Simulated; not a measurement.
# NaBiRb2Cd6, a composed functional: a self-consistent calculation at fixed positions

Program: an electronic-structure code (development build), plane waves with its own PAW datasets. The cell is a known structure type with other elements put in, at an estimated volume. It was generated, and needn't be a real material.

## Input

Lengths are in Å, energies in eV and positions fractional. Keys for the starting density, mixing and convergence are left out.

```yaml
crystal:
  lattice:
    - [0.0, 5.358537, 5.358537]
    - [5.358537, 0.0, 5.358537]
    - [5.358537, 5.358537, 0.0]
  atoms:
    - { symbol: Na, position: [0.0, 0.0, 0.0] }
    - { symbol: Bi, position: [0.5, 0.5, 0.5] }
    - { symbol: Rb, position: [0.25, 0.25, 0.25] }
    - { symbol: Rb, position: [0.75, 0.75, 0.75] }
    - { symbol: Cd, position: [0.7477, 0.2523, 0.2523] }
    - { symbol: Cd, position: [0.2523, 0.7477, 0.2523] }
    - { symbol: Cd, position: [0.2523, 0.7477, 0.7477] }
    - { symbol: Cd, position: [0.7477, 0.2523, 0.7477] }
    - { symbol: Cd, position: [0.2523, 0.2523, 0.7477] }
    - { symbol: Cd, position: [0.7477, 0.7477, 0.2523] }
kpoints:
  mp_grid: { grid: [3, 3, 3], shift: [0.0, 0.0, 0.0] }
magnetization:
  spin_polarized: false
scf:
  occupations: { method: fermi_dirac }
  lower_state_search: "off"
hamiltonian:
  pseudopotentials: { kind: paw }
  xc: { exchange: slater, correlation: vwn5 }
basis:
  ecutwfc: 420
```

## Result

- Free energy: -68602.6105 eV per cell, -6860.2610 eV per atom (its zero depends on the PAW datasets)
- Energy extrapolated to zero smearing: -68602.5306 eV per cell
- Valence electrons: 162
- k-points at the start of the run: 4
- Spin: not polarised

Electrons near each atom are the smooth valence density's integral over a sphere (radii in Å: Na 1.40, Bi 1.40, Rb 1.40, Cd 1.40). The spheres may overlap, only waves up to 11 Å⁻¹ are summed, and the values aren't ionic charges.

| Atom | Electrons |
|---|---|
| Na 1 | 8.65 |
| Bi 2 | 13.26 |
| Rb 3 | 7.46 |
| Rb 4 | 7.46 |
| Cd 5 | 18.77 |
| Cd 6 | 18.77 |
| Cd 7 | 18.77 |
| Cd 8 | 18.77 |
| Cd 9 | 18.77 |
| Cd 10 | 18.77 |

Long-wave Fourier components of the smooth valence density, as its integral over the cell times exp(-iG·r), in electrons:

| h k l | d, Å | Re | Im |
|---|---|---|---|
| 0 0 1 | 6.188 | -5.91 | 0.00 |
| 0 1 0 | 6.188 | -5.91 | 0.00 |
| 1 0 0 | 6.188 | -5.91 | 0.00 |
| 1 1 1 | 6.188 | -5.91 | 0.00 |
| 0 1 1 | 5.359 | 41.3 | 0.00 |
| 1 0 1 | 5.359 | 41.3 | 0.00 |
| 1 1 0 | 5.359 | 41.3 | 0.00 |
| 0 1 -1 | 3.789 | -3.02 | 0.00 |
| 1 0 -1 | 3.789 | -3.02 | 0.00 |
| 1 1 2 | 3.789 | -3.02 | 0.00 |
| 1 -1 0 | 3.789 | -3.02 | 0.00 |
| 1 2 1 | 3.789 | -3.02 | 0.00 |
| 2 1 1 | 3.789 | -3.02 | 0.00 |
| 0 1 2 | 3.231 | -1.34 | 0.00 |

This state isn't known to be the ground state.
